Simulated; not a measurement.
# NaLi5Sn4, a composed functional: a self-consistent calculation at fixed positions

Program: an electronic-structure code (development build), plane waves with its own PAW datasets. The cell is a slab in vacuum. It was generated, and needn't be a real material.

## Input

Lengths are in Å, energies in eV and positions fractional. Keys for the starting density, mixing and convergence are left out.

```yaml
crystal:
  lattice:
    - [4.429886, 0.0, 0.0]
    - [0.268967, -11.380064, 0.0]
    - [0.0, 0.0, 12.158997]
  atoms:
    - { symbol: Na, position: [0.224819, 0.432299, 0.15722] }
    - { symbol: Li, position: [0.26649, 0.650869, 0.264596] }
    - { symbol: Li, position: [0.243672, 0.790591, 0.103884] }
    - { symbol: Sn, position: [0.773766, 0.214213, 0.175308] }
    - { symbol: Sn, position: [0.783971, 0.991368, 0.048806] }
    - { symbol: Li, position: [0.727508, 0.426536, 0.280581] }
    - { symbol: Sn, position: [0.762836, 0.612805, 0.13171] }
    - { symbol: Li, position: [0.240694, 0.058859, 0.223566] }
    - { symbol: Sn, position: [0.77598, 0.838351, 0.228091] }
    - { symbol: Li, position: [0.769049, 0.410431, 0.010717] }
kpoints:
  mp_grid: { grid: [4, 2, 1], shift: [0.5, 0.5, 0.0] }
magnetization:
  spin_polarized: false
scf:
  occupations: { method: fermi_dirac, width: 0.044 }
  lower_state_search: "off"
hamiltonian:
  pseudopotentials: { kind: paw }
  xc: { exchange: r2scan, correlation: pbe }
basis:
  ecutwfc: 500
```

## Result

- Free energy: -26665.5416 eV per cell, -2666.5542 eV per atom (its zero depends on the PAW datasets)
- Energy extrapolated to zero smearing: -26665.5160 eV per cell
- Valence electrons: 80
- k-points at the start of the run: 4
- Spin: not polarised

Electrons near each atom are the smooth valence density's integral over a sphere (radii in Å: Na 1.40, Li 1.40, Sn 1.40). The spheres may overlap, only waves up to 11 Å⁻¹ are summed, and the values aren't ionic charges.

| Atom | Electrons |
|---|---|
| Na 1 | 8.38 |
| Li 2 | 2.61 |
| Li 3 | 2.65 |
| Sn 4 | 12.19 |
| Sn 5 | 12.13 |
| Li 6 | 2.55 |
| Sn 7 | 12.34 |
| Li 8 | 2.46 |
| Sn 9 | 12.27 |
| Li 10 | 2.46 |

Long-wave Fourier components of the smooth valence density, as the integral over the cell of the density times exp(-iG·r), in electrons:

| h k l | d, Å | Re | Im |
|---|---|---|---|
| 0 0 1 | 12.159 | 39.6 | -57.1 |
| 0 1 0 | 11.380 | 2.27 | 5.48 |
| 0 1 1 | 8.309 | 7.43 | 2.57 |
| 0 1 -1 | 8.309 | -1.76 | -1.06 |
| 0 0 2 | 6.080 | -17.3 | -41.9 |
| 0 2 0 | 5.690 | 4.12 | 2.07 |
| 0 1 2 | 5.362 | 5.31 | 0.86 |
| 0 1 -2 | 5.362 | 4.97 | -5.72 |
| 0 2 1 | 5.154 | 10.6 | 2.36 |
| 0 2 -1 | 5.154 | 7.37 | -5.80 |
| 1 0 0 | 4.429 | 7.61 | 32.6 |
| 1 0 1 | 4.161 | 25.1 | 13.3 |
| 1 0 -1 | 4.161 | -15.9 | 23.3 |
| 1 1 0 | 4.160 | -1.92 | 11.5 |

This state isn't known to be the ground state.
